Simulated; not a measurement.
# YbBi2Mg2, PBE +U: a self-consistent calculation at fixed positions

Program: an electronic-structure code (development build), plane waves with its own PAW datasets. The cell is strained, with displaced atoms. It was generated, and needn't be a real material.

## Input

Lengths are in Å, energies in eV and positions fractional. Keys for the starting density, mixing and convergence are left out.

```yaml
crystal:
  lattice:
    - [2.356492, 4.186437, 0.100905]
    - [-2.279839, 4.142181, 0.095653]
    - [0.008498, 0.18359, 7.781762]
  atoms:
    - { symbol: Yb, position: [0.947406, 0.002095, 0.99674] }
    - { symbol: Bi, position: [0.639326, 0.732787, 0.238178] }
    - { symbol: Bi, position: [0.324914, 0.390672, 0.74948] }
    - { symbol: Mg, position: [0.650911, 0.688563, 0.645831] }
    - { symbol: Mg, position: [0.294784, 0.367395, 0.311638] }
kpoints:
  mp_grid: { grid: [5, 5, 3], shift: [0.5, 0.5, 0.5] }
magnetization:
  spin_polarized: true
scf:
  occupations: { method: fermi_dirac }
hamiltonian:
  pseudopotentials: { kind: paw }
  xc: pbe
  hubbard:
    projectors: all-electron-ortho-atomic
    sites: [{ species: Yb, l: f, u_eff: 2.62 }]
basis:
  ecutwfc: 420
```

## Result

- Free energy: -42437.3995 eV per cell, -8487.4799 eV per atom (its zero depends on the PAW datasets)
- Energy extrapolated to zero smearing: -42437.3966 eV per cell
- Valence electrons: 74
- k-points at the start of the run: 38
- Spin: collinear, with every site's spin moment under 0.01 μB

Electrons near each atom are the smooth valence density's integral over a sphere (radii in Å: Yb 1.40, Bi 1.40, Mg 1.40). The spheres may overlap, only waves up to 11 Å⁻¹ are summed, and the values aren't ionic charges.

| Atom | Electrons |
|---|---|
| Yb 1 | 22.07 |
| Bi 2 | 13.12 |
| Bi 3 | 13.06 |
| Mg 4 | 8.89 |
| Mg 5 | 8.95 |

Eigenvalues of the Hubbard occupation matrices (spin up; spin down):

- Yb 1 4f: 0.99 0.99 0.99 0.99 1.00 1.00 1.00; 0.99 0.99 0.99 0.99 1.00 1.00 1.00

Long-wave Fourier components of the smooth valence density, as its integral over the cell times exp(-iG·r), in electrons:

| h k l | d, Å | Re | Im |
|---|---|---|---|
| 0 0 1 | 7.775 | 14.1 | -0.70 |
| 1 1 0 | 4.160 | 0.17 | 8.82 |
| 1 0 0 | 4.082 | -0.23 | 3.74 |
| 0 1 0 | 4.018 | 1.59 | 4.97 |
| 0 0 2 | 3.888 | -8.95 | -2.89 |
| 1 1 1 | 3.742 | 15.5 | 12.3 |
| 1 0 1 | 3.651 | 24.4 | 6.04 |
| 0 1 1 | 3.601 | 26.3 | -5.16 |
| 1 1 -1 | 3.598 | 25.7 | 1.24 |
| 1 0 -1 | 3.578 | 16.2 | 4.90 |
| 0 1 -1 | 3.539 | 17.1 | 1.75 |
| 1 1 2 | 2.910 | 15.1 | 2.79 |
| 1 0 2 | 2.850 | 36.3 | 13.3 |
| 0 1 2 | 2.824 | 37.1 | -0.73 |

This state isn't known to be the ground state.
